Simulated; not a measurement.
# Nd4Pd4P4, PBE: a self-consistent calculation at fixed positions

Program: an electronic-structure code (development build), plane waves with its own PAW datasets. The cell is strained, with displaced atoms. It was generated, and needn't be a real material.

## Input

Lengths are in Å, energies in eV and positions fractional. Keys for the starting density, mixing and convergence are left out.

```yaml
crystal:
  lattice:
    - [6.0928, 3.552743, 0.117236]
    - [-2.087207, 3.650211, 0.057953]
    - [0.053933, 0.1529, 7.531712]
  atoms:
    - { symbol: Nd, position: [0.979738, 0.980886, 0.499433] }
    - { symbol: Nd, position: [0.491407, 0.480874, 0.499532] }
    - { symbol: Nd, position: [0.998574, 0.010106, 0.997054] }
    - { symbol: Nd, position: [0.490415, 0.519971, 0.003048] }
    - { symbol: Pd, position: [0.350332, 0.995876, 0.743593] }
    - { symbol: Pd, position: [0.818079, 0.505453, 0.731094] }
    - { symbol: Pd, position: [0.174627, 0.500966, 0.259279] }
    - { symbol: Pd, position: [0.643917, 0.97492, 0.247463] }
    - { symbol: P, position: [0.155331, 0.528913, 0.74813] }
    - { symbol: P, position: [0.656205, 0.053152, 0.768326] }
    - { symbol: P, position: [0.338016, 0.97467, 0.269568] }
    - { symbol: P, position: [0.817268, 0.555761, 0.24841] }
kpoints:
  mp_grid: { grid: [3, 4, 3], shift: [0.0, 0.0, 0.0] }
magnetization:
  spin_polarized: false
scf:
  occupations: { method: fermi_dirac }
  lower_state_search: "off"
hamiltonian:
  pseudopotentials: { kind: paw }
  xc: pbe
basis:
  ecutwfc: 420
```

## Result

- Free energy: -60244.7232 eV per cell, -5020.3936 eV per atom (its zero depends on the PAW datasets)
- Energy extrapolated to zero smearing: -60243.5536 eV per cell
- Valence electrons: 148
- k-points at the start of the run: 19
- Spin: not polarised

Electrons near each atom are the smooth valence density's integral over a sphere (radii in Å: Nd 1.40, Pd 1.40, P 1.39). The spheres may overlap, only waves up to 11 Å⁻¹ are summed, and the values aren't ionic charges.

| Atom | Electrons |
|---|---|
| Nd 1 | 11.62 |
| Nd 2 | 11.69 |
| Nd 3 | 11.56 |
| Nd 4 | 11.64 |
| Pd 5 | 17.69 |
| Pd 6 | 17.68 |
| Pd 7 | 17.58 |
| Pd 8 | 17.89 |
| P 9 | 4.79 |
| P 10 | 5.16 |
| P 11 | 5.15 |
| P 12 | 5.00 |

Long-wave Fourier components of the smooth valence density, as its integral over the cell times exp(-iG·r), in electrons:

| h k l | d, Å | Re | Im |
|---|---|---|---|
| 0 0 1 | 7.527 | -3.41 | -0.18 |
| 1 0 0 | 7.050 | -6.11 | 0.50 |
| 1 0 1 | 5.232 | -3.72 | -0.06 |
| 1 0 -1 | 5.063 | 1.96 | -1.24 |
| 0 1 0 | 4.204 | -0.16 | 4.88 |
| 0 0 2 | 3.763 | -30.5 | -1.85 |
| 0 1 1 | 3.714 | 5.22 | 0.66 |
| 0 1 -1 | 3.628 | -1.03 | -0.02 |
| 1 1 0 | 3.623 | -1.68 | 1.13 |
| 1 -1 0 | 3.598 | 0.61 | 1.04 |
| 2 0 0 | 3.525 | 3.28 | 2.44 |
| 1 0 2 | 3.366 | 8.11 | 0.49 |
| 1 1 1 | 3.317 | 34.8 | 0.82 |
| 1 0 -2 | 3.276 | 1.02 | 0.04 |

This state isn't known to be the ground state.
